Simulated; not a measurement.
# Ni2Y2Si4, PBE with spin-orbit coupling: a self-consistent calculation at fixed positions

Program: an electronic-structure code (development build), plane waves with its own PAW datasets. The cell is a known structure type with other elements put in, then strained and with its atoms displaced. It was generated, and needn't be a real material.

## Input

Lengths are in Å, energies in eV and positions fractional. Keys for the starting density, mixing and convergence are left out.

```yaml
crystal:
  lattice:
    - [3.893055, 0.000288, -0.043013]
    - [1.94618, -4.927559, -0.041045]
    - [0.072765, -0.027377, -6.778901]
  atoms:
    - { symbol: Ni, position: [0.793658, 0.449687, 0.700419], spin: 2, spin_axis: [0.01073, -0.00404, -0.99993] }
    - { symbol: Ni, position: [0.236946, 0.548879, 0.278204], spin: 2, spin_axis: [0.01073, -0.00404, -0.99993] }
    - { symbol: "Y", position: [0.019961, 0.867383, 0.76135] }
    - { symbol: "Y", position: [0.968942, 0.14968, 0.286853] }
    - { symbol: Si, position: [0.333352, 0.2914, 0.95434] }
    - { symbol: Si, position: [0.61638, 0.683883, 0.455263] }
    - { symbol: Si, position: [0.626461, 0.675886, 0.019169] }
    - { symbol: Si, position: [0.36843, 0.315739, 0.587047] }
kpoints:
  mp_grid: { grid: [5, 4, 3], shift: [0.5, 0.0, 0.0] }
magnetization:
  noncollinear: true
  spin_orbit: true
scf:
  occupations: { method: fermi_dirac }
hamiltonian:
  pseudopotentials: { kind: paw_fr }
  xc: pbe
basis:
  ecutwfc: 420
```

## Result

- Free energy: -21925.3866 eV per cell, -2740.6733 eV per atom (its zero depends on the PAW datasets)
- Energy extrapolated to zero smearing: -21925.3066 eV per cell
- Valence electrons: 74
- k-points at the start of the run: 60
- Spin: spinor wavefunctions, with every site's spin moment under 0.01 μB

Electrons near each atom are the smooth valence density's integral over a sphere (radii in Å: Ni 1.38, Y 1.40, Si 1.40). The spheres may overlap, only waves up to 11 Å⁻¹ are summed, and the values aren't ionic charges.

| Atom | Electrons |
|---|---|
| Ni 1 | 18.48 |
| Ni 2 | 17.99 |
| Y 3 | 9.09 |
| Y 4 | 9.02 |
| Si 5 | 3.35 |
| Si 6 | 3.90 |
| Si 7 | 3.34 |
| Si 8 | 3.85 |

Long-wave Fourier components of the smooth valence density, as its integral over the cell times exp(-iG·r), in electrons:

| h k l | d, Å | Re | Im |
|---|---|---|---|
| 0 0 1 | 6.777 | -9.27 | 0.97 |
| 0 1 0 | 4.928 | -24.3 | -0.84 |
| 0 1 1 | 4.001 | 7.08 | 3.07 |
| 0 1 -1 | 3.970 | 5.96 | 1.07 |
| 1 0 0 | 3.621 | 13.4 | -0.43 |
| 1 1 0 | 3.620 | 10.5 | -0.99 |
| 0 0 2 | 3.389 | -31.9 | 0.06 |
| 1 1 1 | 3.224 | 16.3 | 0.23 |
| 1 0 1 | 3.217 | -25.9 | 0.26 |
| 1 0 -1 | 3.171 | 21.7 | -4.59 |
| 1 1 -1 | 3.163 | -20.0 | 5.54 |
| 0 1 2 | 2.803 | 12.1 | 4.72 |
| 0 1 -2 | 2.782 | 18.3 | -4.90 |
| 1 -1 0 | 2.511 | -5.33 | 1.58 |

This state isn't known to be the ground state.
